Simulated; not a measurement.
# O4Cl2Cu2, PBE: a self-consistent calculation at fixed positions

Program: an electronic-structure code (development build), plane waves with its own PAW datasets. The cell is a known structure type with other elements put in, at an estimated volume. It was generated, and needn't be a real material.

## Input

Lengths are in Å, energies in eV and positions fractional. Keys for the starting density, mixing and convergence are left out.

```yaml
crystal:
  lattice:
    - [3.43529532, 0.0, 0.0]
    - [1.71764766, -3.54673415, 0.0]
    - [0.0, 0.0, -10.79291686]
  atoms:
    - { symbol: O, position: [0.3826, 0.2348, 0.6185] }
    - { symbol: O, position: [0.6174, 0.7652, 0.1185] }
    - { symbol: O, position: [0.6174, 0.7652, 0.3815] }
    - { symbol: O, position: [0.3826, 0.2348, 0.8815] }
    - { symbol: Cl, position: [0.3889, 0.2222, 0.75] }
    - { symbol: Cl, position: [0.6111, 0.7778, 0.25] }
    - { symbol: Cu, position: [0.0, 0.0, 0.0] }
    - { symbol: Cu, position: [0.0, 0.0, 0.5] }
kpoints:
  mp_grid: { grid: [6, 5, 2], shift: [0.0, 0.5, 0.5] }
magnetization:
  spin_polarized: false
scf:
  occupations: { method: fermi_dirac }
  lower_state_search: "off"
hamiltonian:
  pseudopotentials: { kind: paw }
  xc: pbe
basis:
  ecutwfc: 420
```

## Result

- Free energy: -17660.8192 eV per cell, -2207.6024 eV per atom (its zero depends on the PAW datasets)
- Energy extrapolated to zero smearing: -17660.7264 eV per cell
- Valence electrons: 76
- k-points at the start of the run: 16
- Spin: not polarised

Electrons near each atom are the smooth valence density's integral over a sphere (radii in Å: O 0.95, Cl 1.28, Cu 1.40). The spheres may overlap, only waves up to 11 Å⁻¹ are summed, and the values aren't ionic charges.

| Atom | Electrons |
|---|---|
| O 1 | 5.95 |
| O 2 | 5.95 |
| O 3 | 5.95 |
| O 4 | 5.95 |
| Cl 5 | 8.85 |
| Cl 6 | 8.85 |
| Cu 7 | 17.98 |
| Cu 8 | 17.98 |

Long-wave Fourier components of the smooth valence density, as its integral over the cell times exp(-iG·r), in electrons:

| h k l | d, Å | Re | Im |
|---|---|---|---|
| 0 0 2 | 5.396 | 25.2 | 0.00 |
| 0 1 0 | 3.547 | 34.2 | 0.00 |
| 0 1 1 | 3.369 | 20.2 | 0.00 |
| 0 1 -1 | 3.369 | -20.2 | 0.00 |
| 1 0 0 | 3.092 | 10.9 | 0.00 |
| 1 1 0 | 3.092 | 10.9 | 0.00 |
| 1 0 1 | 2.972 | 12.1 | 0.00 |
| 1 0 -1 | 2.972 | -12.1 | 0.00 |
| 1 1 1 | 2.972 | -12.1 | 0.00 |
| 1 1 -1 | 2.972 | 12.1 | 0.00 |
| 0 1 2 | 2.964 | 27.8 | 0.00 |
| 0 1 -2 | 2.964 | 27.8 | 0.00 |
| 0 0 4 | 2.698 | 17.7 | 0.00 |
| 1 0 2 | 2.683 | 30.9 | 0.00 |

This state isn't known to be the ground state.
